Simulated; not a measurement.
# C6Sc2Al6, r2SCAN: a self-consistent calculation at fixed positions

Program: an electronic-structure code (development build), plane waves with its own PAW datasets. The cell is strained, with displaced atoms. It was generated, and needn't be a real material.

## Input

Lengths are in Å, energies in eV and positions fractional. Keys for the starting density, mixing and convergence are left out.

```yaml
crystal:
  lattice:
    - [3.373899, -0.041116, 0.003396]
    - [-1.722557, 2.902278, 0.012307]
    - [0.016979, 0.08086, 16.914153]
  atoms:
    - { symbol: C, position: [0.345135, 0.738162, 0.257017] }
    - { symbol: C, position: [0.613469, 0.293112, 0.751861] }
    - { symbol: C, position: [0.321165, 0.771581, 0.582486] }
    - { symbol: C, position: [0.660291, 0.411789, 0.085137] }
    - { symbol: C, position: [0.330962, 0.703314, 0.918014] }
    - { symbol: C, position: [0.721429, 0.389717, 0.425055] }
    - { symbol: Sc, position: [0.031946, 0.038687, 0.010798] }
    - { symbol: Sc, position: [0.975076, 0.930084, 0.514186] }
    - { symbol: Al, position: [0.412394, 0.663857, 0.134201] }
    - { symbol: Al, position: [0.646039, 0.375871, 0.631737] }
    - { symbol: Al, position: [0.310189, 0.60296, 0.365108] }
    - { symbol: Al, position: [0.680421, 0.468779, 0.866583] }
    - { symbol: Al, position: [0.335453, 0.713407, 0.746566] }
    - { symbol: Al, position: [0.70112, 0.255589, 0.233137] }
kpoints:
  mp_grid: { grid: [6, 6, 1], shift: [0.0, 0.0, 0.5] }
magnetization:
  spin_polarized: false
scf:
  occupations: { method: fermi_dirac, width: 0.1084 }
  lower_state_search: "off"
hamiltonian:
  pseudopotentials: { kind: paw }
  xc: r2scan
basis:
  ecutwfc: 500
```

## Result

- Free energy: -9031.7850 eV per cell, -645.1275 eV per atom (its zero depends on the PAW datasets)
- Energy extrapolated to zero smearing: -9031.7613 eV per cell
- Valence electrons: 64
- k-points at the start of the run: 20
- Spin: not polarised

Electrons near each atom are the smooth valence density's integral over a sphere (radii in Å: C 1.06, Sc 1.40, Al 1.40). The spheres may overlap, only waves up to 11 Å⁻¹ are summed, and the values aren't ionic charges.

| Atom | Electrons |
|---|---|
| C 1 | 4.30 |
| C 2 | 4.23 |
| C 3 | 4.05 |
| C 4 | 4.03 |
| C 5 | 3.81 |
| C 6 | 3.78 |
| Sc 7 | 9.83 |
| Sc 8 | 10.19 |
| Al 9 | 3.20 |
| Al 10 | 2.89 |
| Al 11 | 2.71 |
| Al 12 | 2.74 |
| Al 13 | 3.18 |
| Al 14 | 3.47 |

Long-wave Fourier components of the smooth valence density, as its integral over the cell times exp(-iG·r), in electrons:

| h k l | d, Å | Re | Im |
|---|---|---|---|
| 0 0 1 | 16.913 | -0.01 | 0.29 |
| 0 0 2 | 8.457 | 14.5 | -3.52 |
| 0 0 3 | 5.638 | -0.69 | 0.61 |
| 0 0 4 | 4.228 | 13.4 | -4.64 |
| 0 0 5 | 3.383 | -0.41 | 0.63 |
| 1 -1 0 | 2.943 | 3.05 | -4.20 |
| 1 -1 -1 | 2.901 | 0.81 | 2.88 |
| 1 -1 1 | 2.898 | 3.50 | 2.28 |
| 0 1 0 | 2.881 | 5.09 | 3.44 |
| 1 0 0 | 2.880 | 3.52 | -0.46 |
| 0 1 1 | 2.845 | 0.23 | -2.75 |
| 1 0 1 | 2.843 | -0.81 | -2.75 |
| 1 0 -1 | 2.836 | -1.19 | -1.56 |
| 0 1 -1 | 2.836 | -1.54 | -4.97 |

This state isn't known to be the ground state.
